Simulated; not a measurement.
# Ni3Yb, a composed functional: a self-consistent calculation at fixed positions

Program: an electronic-structure code (development build), plane waves with its own PAW datasets. The cell is a known structure type with other elements put in, at an estimated volume. It was generated, and needn't be a real material.

## Input

Lengths are in Å, energies in eV and positions fractional. Keys for the starting density, mixing and convergence are left out.

```yaml
crystal:
  lattice:
    - [3.649549, 0.0, 0.0]
    - [0.0, 3.649549, 0.0]
    - [0.0, 0.0, 3.649549]
  atoms:
    - { symbol: Ni, position: [0.0, 0.5, 0.5] }
    - { symbol: Ni, position: [0.5, 0.0, 0.5] }
    - { symbol: Ni, position: [0.5, 0.5, 0.0] }
    - { symbol: Yb, position: [0.0, 0.0, 0.0] }
kpoints:
  mp_grid: { grid: [5, 5, 5], shift: [0.0, 0.0, 0.0] }
magnetization:
  spin_polarized: false
scf:
  occupations: { method: fermi_dirac }
  lower_state_search: standard
hamiltonian:
  pseudopotentials: { kind: paw }
  xc: { exchange: r2scan, correlation: pbe }
basis:
  ecutwfc: 500
```

## Result

- Free energy: -31337.3779 eV per cell, -7834.3445 eV per atom (its zero depends on the PAW datasets)
- Energy extrapolated to zero smearing: -31337.2051 eV per cell
- Valence electrons: 78
- k-points at the start of the run: 10
- Spin: not polarised

Electrons near each atom are the smooth valence density's integral over a sphere (radii in Å: Ni 1.38, Yb 1.40). The spheres may overlap, only waves up to 11 Å⁻¹ are summed, and the values aren't ionic charges.

| Atom | Electrons |
|---|---|
| Ni 1 | 18.02 |
| Ni 2 | 18.02 |
| Ni 3 | 18.02 |
| Yb 4 | 22.84 |

Long-wave Fourier components of the smooth valence density, as its integral over the cell times exp(-iG·r), in electrons:

| h k l | d, Å | Re | Im |
|---|---|---|---|
| 0 0 1 | 3.650 | 3.43 | 0.00 |
| 0 1 0 | 3.650 | 3.43 | 0.00 |
| 1 0 0 | 3.650 | 3.43 | 0.00 |
| 0 1 1 | 2.581 | 2.25 | 0.00 |
| 0 1 -1 | 2.581 | 2.25 | 0.00 |
| 1 0 1 | 2.581 | 2.25 | 0.00 |
| 1 0 -1 | 2.581 | 2.25 | 0.00 |
| 1 1 0 | 2.581 | 2.25 | 0.00 |
| 1 -1 0 | 2.581 | 2.25 | 0.00 |
| 1 1 1 | 2.107 | 45.2 | 0.00 |
| 1 1 -1 | 2.107 | 45.2 | 0.00 |
| 1 -1 1 | 2.107 | 45.2 | 0.00 |
| 1 -1 -1 | 2.107 | 45.2 | 0.00 |
| 0 0 2 | 1.825 | 39.6 | 0.00 |

This state isn't known to be the ground state.
